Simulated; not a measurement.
# PrAu2Si2, a composed functional: a self-consistent calculation at fixed positions

Program: an electronic-structure code (development build), plane waves with its own PAW datasets. The cell is a known structure type with other elements put in, at an estimated volume. It was generated, and needn't be a real material.

## Input

Lengths are in Å, energies in eV and positions fractional. Keys for the starting density, mixing and convergence are left out.

```yaml
crystal:
  lattice:
    - [0.0, 4.302598, 0.0]
    - [4.302598, 0.0, 0.0]
    - [2.151299, 2.151299, -5.159373]
  atoms:
    - { symbol: Pr, position: [0.0, 0.0, 0.0] }
    - { symbol: Au, position: [0.75, 0.25, 0.5] }
    - { symbol: Au, position: [0.25, 0.75, 0.5] }
    - { symbol: Si, position: [0.3312, 0.3312, 0.3376] }
    - { symbol: Si, position: [0.6688, 0.6688, 0.6624] }
kpoints:
  mp_grid: { grid: [5, 5, 4], shift: [0.5, 0.5, 0.5] }
magnetization:
  spin_polarized: false
scf:
  occupations: { method: cold, width: 0.0369 }
  lower_state_search: "off"
hamiltonian:
  pseudopotentials: { kind: paw }
  xc: { exchange: pbe, correlation: lyp }
basis:
  ecutwfc: 420
```

## Result

- Free energy: -34469.3518 eV per cell, -6893.8704 eV per atom (its zero depends on the PAW datasets)
- Energy extrapolated to zero smearing: -34469.3496 eV per cell
- Valence electrons: 59
- k-points at the start of the run: 30
- Spin: not polarised

Electrons near each atom are the smooth valence density's integral over a sphere (radii in Å: Pr 1.40, Au 1.40, Si 1.40). The spheres may overlap, only waves up to 11 Å⁻¹ are summed, and the values aren't ionic charges.

| Atom | Electrons |
|---|---|
| Pr 1 | 10.39 |
| Au 2 | 18.48 |
| Au 3 | 18.48 |
| Si 4 | 4.13 |
| Si 5 | 4.13 |

Long-wave Fourier components of the smooth valence density, as its integral over the cell times exp(-iG·r), in electrons:

| h k l | d, Å | Re | Im |
|---|---|---|---|
| 0 0 1 | 5.159 | -25.1 | 0.00 |
| 0 1 0 | 3.971 | 5.78 | 0.00 |
| 0 1 1 | 3.971 | 5.78 | 0.00 |
| 1 0 0 | 3.971 | 5.78 | 0.00 |
| 1 0 1 | 3.971 | 5.78 | 0.00 |
| 1 1 1 | 3.042 | -15.7 | 0.00 |
| 1 -1 0 | 3.042 | -15.7 | 0.00 |
| 0 1 2 | 2.687 | 6.20 | 0.00 |
| 0 1 -1 | 2.687 | 6.20 | 0.00 |
| 1 0 2 | 2.687 | 6.20 | 0.00 |
| 1 0 -1 | 2.687 | 6.20 | 0.00 |
| 1 1 0 | 2.621 | 24.2 | 0.00 |
| 1 1 2 | 2.621 | 24.3 | 0.00 |
| 1 -1 1 | 2.621 | 24.2 | 0.00 |

This state isn't known to be the ground state.
